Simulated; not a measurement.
# CH4, r2SCAN: a self-consistent calculation at fixed positions

Program: an electronic-structure code (development build), plane waves with its own PAW datasets. The system is an isolated atom, molecule or cluster in a periodic box.

## Input

Lengths are in Å, energies in eV and positions fractional. Keys for the starting density, mixing and convergence are left out.

```yaml
crystal:
  lattice:
    - [8.686262, 0.0, 0.0]
    - [0.0, 8.746688, 0.0]
    - [0.0, 0.0, 8.866465]
  atoms:
    - { symbol: C, position: [0.480587691, 0.52386843, 0.50560555] }
    - { symbol: H, position: [0.427309281, 0.590207366, 0.404256742] }
    - { symbol: H, position: [0.412643324, 0.409792634, 0.508296964] }
    - { symbol: H, position: [0.587356676, 0.49836502, 0.496708692] }
    - { symbol: H, position: [0.463444234, 0.584342391, 0.595743258] }
kpoints:
  mp_grid: { grid: [1, 1, 1], shift: [0.0, 0.0, 0.0] }
magnetization:
  spin_polarized: false
scf:
  occupations: { method: fermi_dirac }
  lower_state_search: "off"
hamiltonian:
  pseudopotentials: { kind: paw }
  xc: r2scan
basis:
  ecutwfc: 500
```

## Result

- Free energy: -315.8403 eV per cell, -63.1681 eV per atom (its zero depends on the PAW datasets)
- Energy extrapolated to zero smearing: -315.8403 eV per cell
- Valence electrons: 8
- k-points at the start of the run: 1
- Spin: not polarised

Electrons near each atom are the smooth valence density's integral over a sphere (radii in Å: C 1.06, H 0.66). The spheres may overlap, only waves up to 11 Å⁻¹ are summed, and the values aren't ionic charges.

| Atom | Electrons |
|---|---|
| C 1 | 4.75 |
| H 2 | 0.79 |
| H 3 | 0.80 |
| H 4 | 1.06 |
| H 5 | 1.05 |

Long-wave Fourier components of the smooth valence density, as its integral over the cell times exp(-iG·r), in electrons:

| h k l | d, Å | Re | Im |
|---|---|---|---|
| 0 0 1 | 8.867 | -7.24 | 0.16 |
| 0 1 0 | 8.747 | -7.10 | 1.03 |
| 1 0 0 | 8.686 | -7.14 | -1.09 |
| 0 1 1 | 6.227 | 6.49 | -0.98 |
| 0 1 -1 | 6.227 | 6.43 | -0.68 |
| 1 0 1 | 6.205 | 6.43 | 0.76 |
| 1 0 -1 | 6.205 | 6.52 | 1.11 |
| 1 1 0 | 6.163 | 6.48 | -0.10 |
| 1 -1 0 | 6.163 | 6.24 | 1.86 |
| 1 1 1 | 5.061 | -5.84 | 0.15 |
| 1 1 -1 | 5.061 | -5.89 | -0.07 |
| 1 -1 1 | 5.061 | -5.68 | -1.32 |
| 1 -1 -1 | 5.061 | -5.74 | -1.77 |
| 0 0 2 | 4.433 | 5.41 | -0.28 |

This state isn't known to be the ground state.
